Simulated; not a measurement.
# Br4Be2, Hartree-Fock: a self-consistent calculation at fixed positions

Program: an electronic-structure code (development build), plane waves with its own PAW datasets. The cell is a known structure type with other elements put in, at an estimated volume. It was generated, and needn't be a real material.

## Input

Lengths are in Å, energies in eV and positions fractional. Keys for the starting density, mixing and convergence are left out.

```yaml
crystal:
  lattice:
    - [0.0, 0.0, 5.41227]
    - [5.472326, 0.0, 0.0]
    - [2.736163, 5.077303, -2.706135]
  atoms:
    - { symbol: Br, position: [0.11171, 0.09529, 0.22342] }
    - { symbol: Br, position: [0.88829, 0.90471, 0.77658] }
    - { symbol: Br, position: [0.38829, 0.31871, 0.77658] }
    - { symbol: Br, position: [0.61171, 0.68129, 0.22342] }
    - { symbol: Be, position: [0.25, 0.0, 0.0] }
    - { symbol: Be, position: [0.75, 0.0, 0.0] }
kpoints:
  mp_grid: { grid: [2, 2, 2], shift: [0, 0, 0] }
magnetization:
  spin_polarized: false
scf:
  occupations: { method: fermi_dirac }
hamiltonian:
  pseudopotentials: { kind: paw }
  xc: hf
basis:
  ecutwfc: 420
```

## Result

The hybrid ran on the mesh above. Its free energy and density were then corrected to a 4×4×4 mesh, by adding the change that a PBE run showed between the two meshes.

- Free energy: -11162.6436 eV per cell, -1860.4406 eV per atom (its zero depends on the PAW datasets)
- Valence electrons: 32
- k-points at the start of the run: 5
- Spin: not polarised

Electrons near each atom are the smooth valence density's integral over a sphere (radii in Å: Br 1.40, Be 1.31). The spheres may overlap, only waves up to 11 Å⁻¹ are summed, and the values aren't ionic charges.

| Atom | Electrons |
|---|---|
| Br 1 | 6.31 |
| Br 2 | 6.31 |
| Br 3 | 6.31 |
| Br 4 | 6.31 |
| Be 5 | 2.60 |
| Be 6 | 2.60 |

Long-wave Fourier components of the smooth valence density, as its integral over the cell times exp(-iG·r), in electrons:

| h k l | d, Å | Re | Im |
|---|---|---|---|
| 0 0 1 | 5.077 | 5.80 | 0.00 |
| 0 1 0 | 4.817 | 6.24 | 0.00 |
| 0 1 1 | 4.817 | 6.24 | 0.00 |
| 1 1 1 | 3.067 | -11.4 | 0.00 |
| 1 1 -1 | 3.067 | 11.4 | 0.00 |
| 1 -1 0 | 3.067 | 11.4 | 0.00 |
| 1 -1 -2 | 3.067 | -11.4 | 0.00 |
| 0 1 2 | 2.879 | -0.71 | 0.00 |
| 0 1 -1 | 2.879 | -0.71 | 0.00 |
| 0 2 1 | 2.736 | -7.13 | 0.00 |
| 2 0 -1 | 2.706 | 8.75 | 0.00 |
| 0 0 2 | 2.539 | -6.63 | 0.00 |
| 0 2 0 | 2.409 | -0.63 | 0.00 |
| 0 2 2 | 2.409 | -0.63 | 0.00 |

This state isn't known to be the ground state.
